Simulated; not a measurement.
# Sb2Au2Na4, r2SCAN: a self-consistent calculation at fixed positions

Program: an electronic-structure code (development build), plane waves with its own PAW datasets. The cell is disordered. It was generated, and needn't be a real material.

## Input

Lengths are in Å, energies in eV and positions fractional. Keys for the starting density, mixing and convergence are left out.

```yaml
crystal:
  lattice:
    - [5.598605, 0.945813, -0.613881]
    - [-0.077001, 6.38604, -0.017433]
    - [-0.188492, -0.608684, 6.401129]
  atoms:
    - { symbol: Sb, position: [0.046019, 0.321156, 0.332702] }
    - { symbol: Sb, position: [0.668388, 0.236816, 0.985597] }
    - { symbol: Au, position: [0.505098, 0.427834, 0.586444] }
    - { symbol: Au, position: [0.219949, 0.720313, 0.299211] }
    - { symbol: Na, position: [0.679623, 0.74606, 0.110575] }
    - { symbol: Na, position: [0.048747, 0.474681, 0.805973] }
    - { symbol: Na, position: [0.161842, 0.966116, 0.877586] }
    - { symbol: Na, position: [0.62329, 0.886403, 0.617511] }
kpoints:
  mp_grid: { grid: [3, 3, 3], shift: [0.0, 0.0, 0.5] }
magnetization:
  spin_polarized: false
scf:
  occupations: { method: fermi_dirac, width: 0.03 }
  lower_state_search: "off"
hamiltonian:
  pseudopotentials: { kind: paw }
  xc: r2scan
basis:
  ecutwfc: 500
```

## Result

- Free energy: -45280.6000 eV per cell, -5660.0750 eV per atom (its zero depends on the PAW datasets)
- Energy extrapolated to zero smearing: -45280.5978 eV per cell
- Valence electrons: 104
- k-points at the start of the run: 14
- Spin: not polarised

Electrons near each atom are the smooth valence density's integral over a sphere (radii in Å: Sb 1.40, Au 1.40, Na 1.40). The spheres may overlap, only waves up to 11 Å⁻¹ are summed, and the values aren't ionic charges.

| Atom | Electrons |
|---|---|
| Sb 1 | 12.95 |
| Sb 2 | 13.05 |
| Au 3 | 17.74 |
| Au 4 | 17.75 |
| Na 5 | 8.24 |
| Na 6 | 8.25 |
| Na 7 | 8.22 |
| Na 8 | 8.25 |

Long-wave Fourier components of the smooth valence density, as the integral over the cell of the density times exp(-iG·r), in electrons:

| h k l | d, Å | Re | Im |
|---|---|---|---|
| 0 0 1 | 6.340 | -4.23 | -4.08 |
| 0 1 0 | 6.292 | -17.1 | -1.74 |
| 1 0 0 | 5.588 | -4.86 | -4.63 |
| 0 1 -1 | 4.645 | 3.16 | -4.46 |
| 1 0 -1 | 4.514 | 18.9 | 24.5 |
| 1 1 0 | 4.507 | 13.5 | 2.43 |
| 0 1 1 | 4.307 | 25.3 | -0.23 |
| 1 1 -1 | 4.000 | 4.14 | 0.10 |
| 1 0 1 | 3.931 | -2.44 | -0.84 |
| 1 -1 0 | 3.912 | -11.1 | 6.07 |
| 1 1 1 | 3.416 | -5.82 | -5.44 |
| 1 -1 -1 | 3.407 | -19.4 | -20.3 |
| 1 -1 1 | 3.257 | 1.31 | -0.28 |
| 0 0 2 | 3.170 | -2.91 | 3.48 |

This state isn't known to be the ground state.
